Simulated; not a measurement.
# W2Rh6, r2SCAN +U: a self-consistent calculation at fixed positions

Program: an electronic-structure code (development build), plane waves with its own PAW datasets. The cell is strained, with displaced atoms. It was generated, and needn't be a real material.

## Input

Lengths are in Å, energies in eV and positions fractional. Keys for the starting density, mixing and convergence are left out.

```yaml
crystal:
  lattice:
    - [5.499055, -7.2e-05, 7.0e-06]
    - [-2.749589, 4.759221, 0.000513]
    - [5.0e-06, 0.000475, 4.385451]
  atoms:
    - { symbol: W, position: [0.311742, 0.652178, 0.252688] }
    - { symbol: W, position: [0.676767, 0.337933, 0.750244] }
    - { symbol: Rh, position: [0.856376, 0.674452, 0.239629] }
    - { symbol: Rh, position: [0.160639, 0.840872, 0.737634] }
    - { symbol: Rh, position: [0.343516, 0.170072, 0.255241] }
    - { symbol: Rh, position: [0.172487, 0.345526, 0.758767] }
    - { symbol: Rh, position: [0.835764, 0.15886, 0.249043] }
    - { symbol: Rh, position: [0.673054, 0.841366, 0.758737] }
kpoints:
  mp_grid: { grid: [4, 4, 4], shift: [0.0, 0.0, 0.5] }
magnetization:
  spin_polarized: false
scf:
  occupations: { method: fermi_dirac, width: 0.0346 }
  lower_state_search: "off"
hamiltonian:
  pseudopotentials: { kind: paw }
  xc: r2scan
  hubbard:
    projectors: all-electron-ortho-atomic
    sites:
      - { species: Rh, l: d, u_eff: 2.78 }
      - { species: W, l: d, u_eff: 3.97 }
basis:
  ecutwfc: 500
```

## Result

- Free energy: -59266.3625 eV per cell, -7408.2953 eV per atom (its zero depends on the PAW datasets)
- Energy extrapolated to zero smearing: -59266.3502 eV per cell
- Valence electrons: 130
- k-points at the start of the run: 32
- Spin: not polarised

Electrons near each atom are the smooth valence density's integral over a sphere (radii in Å: W 1.40, Rh 1.40). The spheres may overlap, only waves up to 11 Å⁻¹ are summed, and the values aren't ionic charges.

| Atom | Electrons |
|---|---|
| W 1 | 12.34 |
| W 2 | 12.31 |
| Rh 3 | 16.62 |
| Rh 4 | 16.61 |
| Rh 5 | 16.57 |
| Rh 6 | 16.61 |
| Rh 7 | 16.59 |
| Rh 8 | 16.54 |

Eigenvalues of the Hubbard occupation matrices (for one spin):

- W 1 5d: 0.42 0.44 0.44 0.50 0.51
- W 2 5d: 0.43 0.46 0.46 0.48 0.48
- Rh 3 4d: 0.78 0.81 0.83 0.85 0.87
- Rh 4 4d: 0.78 0.81 0.83 0.86 0.88
- Rh 5 4d: 0.79 0.83 0.83 0.85 0.86
- Rh 6 4d: 0.80 0.82 0.83 0.85 0.86
- Rh 7 4d: 0.79 0.82 0.83 0.85 0.87
- Rh 8 4d: 0.79 0.82 0.83 0.85 0.88

Long-wave Fourier components of the smooth valence density, as the integral over the cell of the density times exp(-iG·r), in electrons:

| h k l | d, Å | Re | Im |
|---|---|---|---|
| 1 -1 0 | 4.762 | 2.28 | -0.74 |
| 1 0 0 | 4.761 | 6.97 | -0.79 |
| 0 1 0 | 4.759 | 3.61 | 0.03 |
| 0 0 1 | 4.386 | 0.80 | -0.04 |
| 1 -1 -1 | 3.226 | 7.87 | 0.30 |
| 1 0 1 | 3.226 | 4.85 | 0.81 |
| 1 -1 1 | 3.226 | -5.60 | 2.70 |
| 1 0 -1 | 3.226 | -4.29 | 2.87 |
| 0 1 1 | 3.225 | -7.07 | -0.08 |
| 0 1 -1 | 3.225 | 5.25 | 0.23 |
| 2 -1 0 | 2.749 | -7.12 | -0.87 |
| 1 -2 0 | 2.748 | -6.64 | -0.82 |
| 1 1 0 | 2.748 | -6.75 | 5.92 |
| 2 -2 0 | 2.381 | -34.7 | 0.62 |

This state isn't known to be the ground state.
